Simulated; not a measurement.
# CsClO3, LDA: a self-consistent calculation at fixed positions

Program: an electronic-structure code (development build), plane waves with its own PAW datasets. The cell matches entry 3000228 of the Crystallography Open Database, at 0.980 times its volume per atom.

## Input

Lengths are in Å, energies in eV and positions fractional. Keys for the starting density, mixing and convergence are left out.

```yaml
crystal:
  lattice:
    - [3.190547, 1.842064, 2.732954]
    - [-3.190547, 1.842064, 2.732954]
    - [0.0, -3.684129, 2.732954]
  atoms:
    - { symbol: Cs, position: [0.0, 0.0, 0.0] }
    - { symbol: Cl, position: [0.4652, 0.4652, 0.4652] }
    - { symbol: O, position: [0.5216, 0.1505, 0.5216] }
    - { symbol: O, position: [0.5216, 0.5216, 0.1505] }
    - { symbol: O, position: [0.1505, 0.5216, 0.5216] }
kpoints:
  mp_grid: { grid: [4, 4, 4], shift: [0.0, 0.0, 0.0] }
magnetization:
  spin_polarized: false
scf:
  occupations: { method: gaussian, width: 0.0576 }
  lower_state_search: "off"
hamiltonian:
  pseudopotentials: { kind: paw }
  xc: lda
basis:
  ecutwfc: 420
```

## Result

- Free energy: -8211.0661 eV per cell, -1642.2132 eV per atom (its zero depends on the PAW datasets)
- Energy extrapolated to zero smearing: -8211.0661 eV per cell
- Valence electrons: 34
- k-points at the start of the run: 13
- Spin: not polarised

Electrons near each atom are the smooth valence density's integral over a sphere (radii in Å: Cs 1.40, Cl 1.28, O 0.95). The spheres may overlap, only waves up to 11 Å⁻¹ are summed, and the values aren't ionic charges.

| Atom | Electrons |
|---|---|
| Cs 1 | 6.67 |
| Cl 2 | 9.24 |
| O 3 | 5.88 |
| O 4 | 5.88 |
| O 5 | 5.88 |

Long-wave Fourier components of the smooth valence density, as its integral over the cell times exp(-iG·r), in electrons:

| h k l | d, Å | Re | Im |
|---|---|---|---|
| 0 1 0 | 4.582 | -6.73 | -3.87 |
| 1 0 0 | 4.582 | -6.73 | -3.87 |
| 0 0 1 | 4.582 | -6.73 | -3.87 |
| 0 1 1 | 3.292 | 6.89 | 8.39 |
| 1 0 1 | 3.292 | 6.89 | 8.39 |
| 1 1 0 | 3.292 | 6.89 | 8.39 |
| 0 1 -1 | 3.191 | 4.98 | 0.00 |
| 1 0 -1 | 3.191 | 4.98 | 0.00 |
| 1 -1 0 | 3.191 | 4.98 | 0.00 |
| 1 1 1 | 2.733 | 4.52 | -13.1 |
| 1 1 -1 | 2.618 | 7.50 | -4.48 |
| 1 -1 1 | 2.618 | 7.50 | -4.48 |
| 1 -1 -1 | 2.618 | 7.50 | 4.48 |
| 0 2 0 | 2.291 | 8.76 | -4.62 |

This state isn't known to be the ground state.
